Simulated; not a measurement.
# H8Al8Sr4, r2SCAN: a self-consistent calculation at fixed positions

Program: an electronic-structure code (development build), plane waves with its own PAW datasets. The cell is strained, with displaced atoms. It was generated, and needn't be a real material.

## Input

Lengths are in Å, energies in eV and positions fractional. Keys for the starting density, mixing and convergence are left out.

```yaml
crystal:
  lattice:
    - [4.423369, -0.012904, -4.626581]
    - [-4.433436, 7.745763, 0.011773]
    - [2.196921, 3.868543, 4.623142]
  atoms:
    - { symbol: H, position: [0.120958, 0.22788, 0.223084] }
    - { symbol: H, position: [0.11552, 0.725488, 0.207974] }
    - { symbol: H, position: [0.609378, 0.974955, 0.712673] }
    - { symbol: H, position: [0.613579, 0.486775, 0.707249] }
    - { symbol: H, position: [0.389218, 0.52836, 0.276057] }
    - { symbol: H, position: [0.376927, 0.024415, 0.283398] }
    - { symbol: H, position: [0.885442, 0.278678, 0.785815] }
    - { symbol: H, position: [0.876491, 0.772813, 0.792993] }
    - { symbol: Al, position: [0.443103, 0.883545, 0.908552] }
    - { symbol: Al, position: [0.437365, 0.39118, 0.896369] }
    - { symbol: Al, position: [0.944741, 0.136039, 0.393769] }
    - { symbol: Al, position: [0.928851, 0.63543, 0.398143] }
    - { symbol: Al, position: [0.053586, 0.358011, 0.605186] }
    - { symbol: Al, position: [0.063806, 0.868391, 0.609099] }
    - { symbol: Al, position: [0.556751, 0.605641, 0.113676] }
    - { symbol: Al, position: [0.554175, 0.114864, 0.100557] }
    - { symbol: Sr, position: [0.98893, 0.990839, 0.990272] }
    - { symbol: Sr, position: [0.999122, 0.487916, 0.013731] }
    - { symbol: Sr, position: [0.501038, 0.747225, 0.503554] }
    - { symbol: Sr, position: [0.498024, 0.253525, 0.490852] }
kpoints:
  mp_grid: { grid: [3, 3, 3], shift: [0.5, 0.0, 0.0] }
magnetization:
  spin_polarized: false
scf:
  occupations: { method: fermi_dirac }
  lower_state_search: "off"
hamiltonian:
  pseudopotentials: { kind: paw }
  xc: r2scan
basis:
  ecutwfc: 500
```

## Result

- Free energy: -18678.1748 eV per cell, -933.9087 eV per atom (its zero depends on the PAW datasets)
- Energy extrapolated to zero smearing: -18678.1584 eV per cell
- Valence electrons: 72
- k-points at the start of the run: 14
- Spin: not polarised

Electrons near each atom are the smooth valence density's integral over a sphere (radii in Å: H 0.66, Al 1.40, Sr 1.40). The spheres may overlap, only waves up to 11 Å⁻¹ are summed, and the values aren't ionic charges.

| Atom | Electrons |
|---|---|
| H 1 | 0.72 |
| H 2 | 0.68 |
| H 3 | 0.69 |
| H 4 | 0.69 |
| H 5 | 0.74 |
| H 6 | 0.69 |
| H 7 | 0.71 |
| H 8 | 0.69 |
| Al 9 | 2.29 |
| Al 10 | 2.29 |
| Al 11 | 2.36 |
| Al 12 | 2.24 |
| Al 13 | 2.33 |
| Al 14 | 2.25 |
| Al 15 | 2.46 |
| Al 16 | 2.29 |
| Sr 17 | 8.04 |
| Sr 18 | 8.04 |
| Sr 19 | 8.03 |
| Sr 20 | 8.04 |

Long-wave Fourier components of the smooth valence density, as its integral over the cell times exp(-iG·r), in electrons:

| h k l | d, Å | Re | Im |
|---|---|---|---|
| 0 1 0 | 8.029 | -0.44 | -0.18 |
| 1 0 0 | 5.901 | -0.15 | 0.51 |
| 0 0 1 | 5.896 | 0.12 | -0.63 |
| 0 1 1 | 5.566 | -0.39 | 1.21 |
| 1 -1 0 | 5.530 | 0.83 | 0.60 |
| 1 -1 -1 | 5.077 | 0.05 | -0.32 |
| 1 0 -1 | 4.622 | 20.6 | 0.07 |
| 1 1 0 | 4.235 | 0.09 | -0.14 |
| 0 1 -1 | 4.215 | 0.85 | -0.97 |
| 1 -2 -1 | 4.023 | -0.26 | -0.93 |
| 0 2 0 | 4.014 | 0.06 | 1.61 |
| 0 2 1 | 3.869 | 16.0 | 1.72 |
| 1 -2 0 | 3.843 | 15.6 | -1.24 |
| 1 0 1 | 3.830 | 15.7 | 0.53 |

This state isn't known to be the ground state.
